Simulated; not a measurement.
# AuSn6Sm3, LDA: a self-consistent calculation at fixed positions

Program: an electronic-structure code (development build), plane waves with its own PAW datasets. The cell is a known structure type with other elements put in, at an estimated volume. It was generated, and needn't be a real material.

## Input

Lengths are in Å, energies in eV and positions fractional. Keys for the starting density, mixing and convergence are left out.

```yaml
crystal:
  lattice:
    - [4.465684, 0.0, 0.0]
    - [-0.096785, 6.746117, 0.0]
    - [-1.903978, -0.165187, 8.25658]
  atoms:
    - { symbol: Au, position: [0.0, 0.0, 0.0] }
    - { symbol: Sn, position: [0.13, 0.797, 0.793] }
    - { symbol: Sn, position: [0.87, 0.203, 0.207] }
    - { symbol: Sn, position: [0.162, 0.303, 0.885] }
    - { symbol: Sn, position: [0.838, 0.697, 0.115] }
    - { symbol: Sm, position: [0.0, 0.0, 0.5] }
    - { symbol: Sm, position: [0.3886, 0.4763, 0.2362] }
    - { symbol: Sm, position: [0.6114, 0.5237, 0.7638] }
    - { symbol: Sn, position: [0.484, 0.741, 0.478] }
    - { symbol: Sn, position: [0.516, 0.259, 0.522] }
kpoints:
  mp_grid: { grid: [4, 3, 2], shift: [0.0, 0.0, 0.0] }
magnetization:
  spin_polarized: false
scf:
  occupations: { method: fermi_dirac }
  lower_state_search: "off"
hamiltonian:
  pseudopotentials: { kind: paw }
  xc: lda
basis:
  ecutwfc: 420
```

## Result

- Free energy: -72273.6145 eV per cell, -7227.3615 eV per atom (its zero depends on the PAW datasets)
- Energy extrapolated to zero smearing: -72272.5736 eV per cell
- Valence electrons: 151
- k-points at the start of the run: 14
- Spin: not polarised

Electrons near each atom are the smooth valence density's integral over a sphere (radii in Å: Au 1.40, Sn 1.40, Sm 1.40). The spheres may overlap, only waves up to 11 Å⁻¹ are summed, and the values aren't ionic charges.

| Atom | Electrons |
|---|---|
| Au 1 | 18.39 |
| Sn 2 | 12.60 |
| Sn 3 | 12.60 |
| Sn 4 | 12.51 |
| Sn 5 | 12.51 |
| Sm 6 | 14.06 |
| Sm 7 | 14.10 |
| Sm 8 | 14.10 |
| Sn 9 | 12.58 |
| Sn 10 | 12.58 |

Long-wave Fourier components of the smooth valence density, as its integral over the cell times exp(-iG·r), in electrons:

| h k l | d, Å | Re | Im |
|---|---|---|---|
| 0 0 1 | 8.257 | 6.34 | 0.00 |
| 0 1 0 | 6.745 | 1.26 | 0.00 |
| 0 1 -1 | 5.275 | 6.05 | 0.00 |
| 0 1 1 | 5.173 | -8.66 | 0.00 |
| 1 0 0 | 4.351 | 13.1 | 0.00 |
| 1 0 -1 | 4.265 | 23.0 | 0.00 |
| 0 0 2 | 4.128 | 8.35 | 0.00 |
| 1 -1 0 | 3.687 | 43.3 | 0.00 |
| 1 1 0 | 3.626 | 38.6 | 0.00 |
| 1 -1 -1 | 3.618 | -7.23 | 0.00 |
| 1 1 -1 | 3.592 | -14.9 | 0.00 |
| 0 1 -2 | 3.553 | 33.8 | 0.00 |
| 1 0 1 | 3.535 | 41.2 | 0.00 |
| 0 1 2 | 3.490 | 38.8 | 0.00 |

This state isn't known to be the ground state.
